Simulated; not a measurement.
# Cm8Si16, PBE: a self-consistent calculation at fixed positions

Program: an electronic-structure code (development build), plane waves with its own PAW datasets. The cell is a crystal's, with a point defect. It was generated, and needn't be a real material.

## Input

Lengths are in Å, energies in eV and positions fractional. Keys for the starting density, mixing and convergence are left out.

```yaml
crystal:
  lattice:
    - [1.980089, 2.07664, 6.861932]
    - [7.923965, 0.052603, -0.016236]
    - [4.014586, 8.094487, 0.045542]
  atoms:
    - { symbol: Cm, position: [0.988569, 0.995328, 0.009549] }
    - { symbol: Cm, position: [0.99636, 0.50392, 0.999729] }
    - { symbol: Cm, position: [0.998838, 0.245796, 0.495409] }
    - { symbol: Cm, position: [0.997297, 0.768197, 0.489431] }
    - { symbol: Cm, position: [0.499403, 0.064696, 0.621498] }
    - { symbol: Cm, position: [0.502431, 0.565948, 0.622063] }
    - { symbol: Cm, position: [0.496512, 0.323494, 0.122904] }
    - { symbol: Si, position: [0.49158, 0.808493, 0.132417] }
    - { symbol: Si, position: [0.831719, 0.148877, 0.298414] }
    - { symbol: Si, position: [0.839594, 0.655622, 0.286146] }
    - { symbol: Si, position: [0.843259, 0.395702, 0.784624] }
    - { symbol: Si, position: [0.822776, 0.891335, 0.801589] }
    - { symbol: Si, position: [0.341581, 0.198725, 0.924378] }
    - { symbol: Si, position: [0.327673, 0.708551, 0.914695] }
    - { symbol: Si, position: [0.346695, 0.448463, 0.421748] }
    - { symbol: Si, position: [0.345632, 0.950929, 0.422513] }
    - { symbol: Si, position: [0.663589, 0.169312, 0.837724] }
    - { symbol: Si, position: [0.667055, 0.674089, 0.825052] }
    - { symbol: Si, position: [0.667712, 0.417828, 0.331899] }
    - { symbol: Si, position: [0.677175, 0.916796, 0.330958] }
    - { symbol: Si, position: [0.168125, 0.105357, 0.201571] }
    - { symbol: Cm, position: [0.172785, 0.603961, 0.200482] }
    - { symbol: Si, position: [0.159711, 0.353852, 0.712169] }
    - { symbol: Si, position: [0.169124, 0.852013, 0.717003] }
kpoints:
  mp_grid: { grid: [3, 3, 3], shift: [0.0, 0.5, 0.0] }
magnetization:
  spin_polarized: false
scf:
  occupations: { method: fermi_dirac }
  lower_state_search: "off"
hamiltonian:
  pseudopotentials: { kind: paw }
  xc: pbe
basis:
  ecutwfc: 420
```

## Result

- Free energy: -139701.8565 eV per cell, -5820.9107 eV per atom (its zero depends on the PAW datasets)
- Energy extrapolated to zero smearing: -139699.9018 eV per cell
- Valence electrons: 208
- k-points at the start of the run: 14
- Spin: not polarised

Electrons near each atom are the smooth valence density's integral over a sphere (radii in Å: Cm 1.40, Si 1.40). The spheres may overlap, only waves up to 11 Å⁻¹ are summed, and the values aren't ionic charges.

| Atom | Electrons |
|---|---|
| Cm 1 | 15.62 |
| Cm 2 | 15.59 |
| Cm 3 | 15.57 |
| Cm 4 | 15.58 |
| Cm 5 | 15.58 |
| Cm 6 | 15.56 |
| Cm 7 | 15.60 |
| Si 8 | 2.85 |
| Si 9 | 3.83 |
| Si 10 | 4.06 |
| Si 11 | 3.78 |
| Si 12 | 3.71 |
| Si 13 | 3.73 |
| Si 14 | 4.14 |
| Si 15 | 3.86 |
| Si 16 | 3.63 |
| Si 17 | 3.75 |
| Si 18 | 3.72 |
| Si 19 | 3.80 |
| Si 20 | 3.83 |
| Si 21 | 3.69 |
| Cm 22 | 16.43 |
| Si 23 | 3.70 |
| Si 24 | 3.73 |

Long-wave Fourier components of the smooth valence density, as its integral over the cell times exp(-iG·r), in electrons:

| h k l | d, Å | Re | Im |
|---|---|---|---|
| 0 0 1 | 7.711 | -5.02 | -5.86 |
| 0 1 0 | 7.026 | -13.4 | -2.38 |
| 1 0 0 | 6.852 | 18.1 | -9.30 |
| 0 1 1 | 6.653 | -9.27 | 7.75 |
| 1 0 1 | 6.088 | 0.80 | -19.3 |
| 1 1 1 | 5.995 | 23.0 | 6.62 |
| 1 1 0 | 5.225 | 8.47 | 23.4 |
| 1 -1 0 | 4.638 | -3.06 | -5.12 |
| 1 0 -1 | 4.506 | 19.4 | 11.4 |
| 0 1 -1 | 4.404 | -7.82 | -14.7 |
| 1 1 2 | 4.358 | 14.6 | -13.3 |
| 0 1 2 | 4.132 | 2.26 | 3.36 |
| 1 -1 -1 | 4.084 | 1.34 | -9.90 |
| 1 0 2 | 3.884 | 23.7 | 31.5 |

This state isn't known to be the ground state.
